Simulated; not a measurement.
# Ti4Ca2, HSE06: a self-consistent calculation at fixed positions

Program: an electronic-structure code (development build), plane waves with its own PAW datasets. The cell is a known structure type with other elements put in, then strained and with its atoms displaced. It was generated, and needn't be a real material.

## Input

Lengths are in Å, energies in eV and positions fractional. Keys for the starting density, mixing and convergence are left out.

```yaml
crystal:
  lattice:
    - [0.035715, 3.953435, 4.067307]
    - [4.050594, 0.0496, 4.053422]
    - [4.121923, 4.010878, -0.021728]
  atoms:
    - { symbol: Ti, position: [0.646822, 0.598988, 0.595297] }
    - { symbol: Ti, position: [0.133617, 0.609604, 0.605928] }
    - { symbol: Ti, position: [0.577785, 0.653049, 0.115597] }
    - { symbol: Ti, position: [0.648801, 0.088256, 0.600822] }
    - { symbol: Ca, position: [0.037457, 0.00777, 0.907133] }
    - { symbol: Ca, position: [0.175081, 0.24807, 0.264134] }
kpoints:
  mp_grid: { grid: [2, 3, 2], shift: [0, 0, 0] }
magnetization:
  spin_polarized: false
scf:
  occupations: { method: fermi_dirac }
hamiltonian:
  pseudopotentials: { kind: paw }
  xc: hse06
basis:
  ecutwfc: 420
```

## Result

The hybrid ran on the mesh above. Its free energy and density were then corrected to a 4×4×4 mesh, by adding the change that a PBE run showed between the two meshes.

- Free energy: -13626.3963 eV per cell, -2271.0660 eV per atom (its zero depends on the PAW datasets)
- Valence electrons: 68
- k-points at the start of the run: 8
- Spin: not polarised

Electrons near each atom are the smooth valence density's integral over a sphere (radii in Å: Ti 1.40, Ca 1.40). The spheres may overlap, only waves up to 11 Å⁻¹ are summed, and the values aren't ionic charges.

| Atom | Electrons |
|---|---|
| Ti 1 | 10.81 |
| Ti 2 | 10.84 |
| Ti 3 | 10.78 |
| Ti 4 | 10.83 |
| Ca 5 | 8.57 |
| Ca 6 | 8.58 |

Long-wave Fourier components of the smooth valence density, as its integral over the cell times exp(-iG·r), in electrons:

| h k l | d, Å | Re | Im |
|---|---|---|---|
| 0 0 1 | 4.713 | -10.3 | 7.22 |
| 1 1 1 | 4.680 | -6.53 | -6.48 |
| 1 0 0 | 4.623 | -2.65 | 4.14 |
| 0 1 0 | 4.603 | -4.75 | 6.47 |
| 1 1 0 | 4.071 | 0.73 | -5.18 |
| 0 1 1 | 4.067 | 1.76 | 4.15 |
| 1 0 1 | 3.956 | -3.15 | -0.78 |
| 1 0 -1 | 2.890 | 8.09 | -5.75 |
| 1 1 2 | 2.874 | 8.76 | 6.04 |
| 1 2 1 | 2.865 | 11.3 | -0.31 |
| 0 1 -1 | 2.840 | 10.1 | -1.92 |
| 2 1 1 | 2.835 | 8.26 | 6.81 |
| 1 -1 0 | 2.799 | 9.59 | 5.84 |
| 0 1 2 | 2.471 | 9.81 | 18.2 |

This state isn't known to be the ground state.
